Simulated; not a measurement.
# Si4Rh4, PBE: a self-consistent calculation at fixed positions

Program: an electronic-structure code (development build), plane waves with its own PAW datasets. The cell is a known structure type with other elements put in, then strained and with its atoms displaced. It was generated, and needn't be a real material.

## Input

Lengths are in Å, energies in eV and positions fractional. Keys for the starting density, mixing and convergence are left out.

```yaml
crystal:
  lattice:
    - [7.428453, 0.065642, -0.108046]
    - [0.03229, 3.696293, -0.039987]
    - [-0.078502, -0.059059, 5.06448]
  atoms:
    - { symbol: Si, position: [0.034749, 0.266475, 0.631753] }
    - { symbol: Si, position: [0.481119, 0.719314, 0.122182] }
    - { symbol: Si, position: [0.528472, 0.273259, 0.879811] }
    - { symbol: Si, position: [0.982261, 0.708912, 0.368525] }
    - { symbol: Rh, position: [0.167215, 0.263808, 0.123853] }
    - { symbol: Rh, position: [0.320908, 0.755379, 0.639331] }
    - { symbol: Rh, position: [0.662063, 0.233314, 0.383142] }
    - { symbol: Rh, position: [0.834495, 0.733049, 0.873915] }
kpoints:
  mp_grid: { grid: [3, 5, 4], shift: [0.0, 0.5, 0.5] }
magnetization:
  spin_polarized: false
scf:
  occupations: { method: fermi_dirac }
  lower_state_search: "off"
hamiltonian:
  pseudopotentials: { kind: paw }
  xc: pbe
basis:
  ecutwfc: 420
```

## Result

- Free energy: -28153.9659 eV per cell, -3519.2457 eV per atom (its zero depends on the PAW datasets)
- Energy extrapolated to zero smearing: -28153.8537 eV per cell
- Valence electrons: 84
- k-points at the start of the run: 30
- Spin: not polarised

Electrons near each atom are the smooth valence density's integral over a sphere (radii in Å: Si 1.40, Rh 1.40). The spheres may overlap, only waves up to 11 Å⁻¹ are summed, and the values aren't ionic charges.

| Atom | Electrons |
|---|---|
| Si 1 | 3.51 |
| Si 2 | 3.57 |
| Si 3 | 3.57 |
| Si 4 | 3.52 |
| Rh 5 | 16.02 |
| Rh 6 | 16.00 |
| Rh 7 | 15.98 |
| Rh 8 | 15.97 |

Long-wave Fourier components of the smooth valence density, as its integral over the cell times exp(-iG·r), in electrons:

| h k l | d, Å | Re | Im |
|---|---|---|---|
| 1 0 0 | 7.425 | 0.72 | -1.03 |
| 0 0 1 | 5.062 | 0.70 | 1.52 |
| 1 0 -1 | 4.242 | 12.0 | -1.08 |
| 1 0 1 | 4.126 | 13.2 | -0.20 |
| 2 0 0 | 3.712 | -19.2 | -1.87 |
| 0 1 0 | 3.695 | -1.96 | -0.03 |
| 1 1 0 | 3.331 | -1.70 | 1.62 |
| 1 -1 0 | 3.286 | -2.22 | -0.65 |
| 2 0 -1 | 3.037 | 25.8 | 3.82 |
| 0 1 -1 | 3.016 | 25.2 | 1.42 |
| 0 1 1 | 2.954 | -29.9 | 0.45 |
| 2 0 1 | 2.952 | -24.3 | -0.14 |
| 1 1 -1 | 2.826 | -25.7 | -3.16 |
| 1 -1 1 | 2.764 | 26.2 | -0.41 |

This state isn't known to be the ground state.
